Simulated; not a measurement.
# Ge4Nd2, PBE +U: a self-consistent calculation at fixed positions

Program: an electronic-structure code (development build), plane waves with its own PAW datasets. The cell is a known structure type with other elements put in, at an estimated volume. It was generated, and needn't be a real material.

## Input

Lengths are in Å, energies in eV and positions fractional. Keys for the starting density, mixing and convergence are left out.

```yaml
crystal:
  lattice:
    - [0.0, 4.48382859, 0.0]
    - [4.48382859, 0.0, 0.0]
    - [2.2419143, 2.2419143, -6.98640659]
  atoms:
    - { symbol: Ge, position: [0.414, 0.414, 0.172] }
    - { symbol: Ge, position: [0.164, 0.664, 0.672] }
    - { symbol: Ge, position: [0.336, 0.836, 0.328] }
    - { symbol: Ge, position: [0.586, 0.586, 0.828] }
    - { symbol: Nd, position: [0.0, 0.0, 0.0], spin: 3.0 }
    - { symbol: Nd, position: [0.75, 0.25, 0.5], spin: 3.0 }
kpoints:
  mp_grid: { grid: [4, 4, 3], shift: [0.0, 0.0, 0.0] }
magnetization:
  spin_polarized: true
scf:
  occupations: { method: cold, width: 0.085 }
hamiltonian:
  pseudopotentials: { kind: paw }
  xc: pbe
  hubbard:
    projectors: all-electron-ortho-atomic
    sites: [{ species: Nd, l: f, u_eff: 2.44 }]
basis:
  ecutwfc: 420
```

## Result

- Free energy: -31844.3452 eV per cell, -5307.3909 eV per atom (its zero depends on the PAW datasets)
- Energy extrapolated to zero smearing: -31844.3441 eV per cell
- Valence electrons: 84
- k-points at the start of the run: 26 (the crystal's symmetry wasn't imposed)
- Spin: collinear
- Total spin moment of the cell: about 7.3 μB

Electrons near each atom are the smooth valence density's integral over a sphere (radii in Å: Ge 1.40, Nd 1.40). The spheres may overlap, only waves up to 11 Å⁻¹ are summed, and the values aren't ionic charges. The spin moments are the program's own, from other spheres that don't overlap.

| Atom | Electrons | Spin moment, μB |
|---|---|---|
| Ge 1 | 13.10 | 0.01 |
| Ge 2 | 13.10 | 0.01 |
| Ge 3 | 13.10 | 0.01 |
| Ge 4 | 13.10 | 0.01 |
| Nd 5 | 11.54 | 3.43 |
| Nd 6 | 11.54 | 3.43 |

Long-wave Fourier components of the smooth valence density, as its integral over the cell times exp(-iG·r), in electrons:

| h k l | d, Å | Re | Im |
|---|---|---|---|
| 0 1 1 | 4.269 | -10.3 | -10.3 |
| 1 0 1 | 4.269 | -10.3 | 10.3 |
| 0 1 0 | 4.269 | -10.3 | 10.3 |
| 1 0 0 | 4.269 | -10.3 | -10.3 |
| 0 0 2 | 3.493 | -7.90 | 0.01 |
| 0 1 2 | 3.230 | 8.12 | -8.11 |
| 1 0 2 | 3.230 | 8.11 | 8.12 |
| 0 1 -1 | 3.230 | 8.13 | 8.12 |
| 1 0 -1 | 3.230 | 8.12 | -8.13 |
| 1 1 2 | 2.887 | 30.3 | 0.01 |
| 1 -1 1 | 2.887 | 30.3 | 0.01 |
| 1 -1 -1 | 2.887 | 30.3 | -0.01 |
| 1 1 0 | 2.887 | 30.3 | -0.01 |
| 0 1 3 | 2.372 | 19.7 | 19.7 |

This state isn't known to be the ground state. An open f shell has many self-consistent states, and a run often ends in a higher one.
